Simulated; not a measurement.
# Sn2As4Zn2, r2SCAN: a self-consistent calculation at fixed positions

Program: an electronic-structure code (development build), plane waves with its own PAW datasets. The cell is strained, with displaced atoms. It was generated, and needn't be a real material.

## Input

Lengths are in Å, energies in eV and positions fractional. Keys for the starting density, mixing and convergence are left out.

```yaml
crystal:
  lattice:
    - [0.072936, 6.016535, -0.061556]
    - [5.973336, 0.072936, 0.01534]
    - [3.007796, 3.106291, -5.949463]
  atoms:
    - { symbol: Sn, position: [0.511811, 0.487407, 0.031457] }
    - { symbol: Sn, position: [0.236906, 0.724176, 0.520446] }
    - { symbol: As, position: [0.363878, 0.380062, 0.773377] }
    - { symbol: As, position: [0.612589, 0.107271, 0.263201] }
    - { symbol: As, position: [0.882535, 0.870225, 0.732009] }
    - { symbol: As, position: [0.136826, 0.647197, 0.244372] }
    - { symbol: Zn, position: [0.99896, 0.030371, 0.992183] }
    - { symbol: Zn, position: [0.772867, 0.255068, 0.504345] }
kpoints:
  mp_grid: { grid: [4, 4, 3], shift: [0.5, 0.0, 0.0] }
magnetization:
  spin_polarized: false
scf:
  occupations: { method: fermi_dirac }
  lower_state_search: "off"
hamiltonian:
  pseudopotentials: { kind: paw }
  xc: r2scan
basis:
  ecutwfc: 500
```

## Result

- Free energy: -38187.8426 eV per cell, -4773.4803 eV per atom (its zero depends on the PAW datasets)
- Energy extrapolated to zero smearing: -38187.8423 eV per cell
- Valence electrons: 112
- k-points at the start of the run: 24
- Spin: not polarised

Electrons near each atom are the smooth valence density's integral over a sphere (radii in Å: Sn 1.40, As 1.40, Zn 1.40). The spheres may overlap, only waves up to 11 Å⁻¹ are summed, and the values aren't ionic charges.

| Atom | Electrons |
|---|---|
| Sn 1 | 12.35 |
| Sn 2 | 12.43 |
| As 3 | 14.16 |
| As 4 | 14.19 |
| As 5 | 14.22 |
| As 6 | 14.16 |
| Zn 7 | 11.14 |
| Zn 8 | 11.07 |

Long-wave Fourier components of the smooth valence density, as the integral over the cell of the density times exp(-iG·r), in electrons:

| h k l | d, Å | Re | Im |
|---|---|---|---|
| 0 0 1 | 5.925 | -0.33 | -0.14 |
| 1 0 1 | 5.409 | -3.36 | 3.66 |
| 0 1 0 | 5.345 | -1.40 | 0.68 |
| 0 1 1 | 5.321 | -1.72 | -5.16 |
| 1 0 0 | 5.319 | 1.28 | -2.51 |
| 1 1 1 | 4.290 | -0.16 | -3.23 |
| 1 -1 0 | 4.187 | -0.29 | 2.18 |
| 1 1 2 | 3.493 | 33.6 | -49.9 |
| 1 1 0 | 3.457 | 35.6 | 42.6 |
| 1 -1 1 | 3.449 | 35.3 | 39.9 |
| 1 -1 -1 | 3.390 | 37.1 | -41.6 |
| 1 0 2 | 3.334 | 3.56 | 1.31 |
| 0 1 -1 | 3.303 | -1.45 | -2.80 |
| 0 1 2 | 3.286 | 4.60 | -2.86 |

This state isn't known to be the ground state.
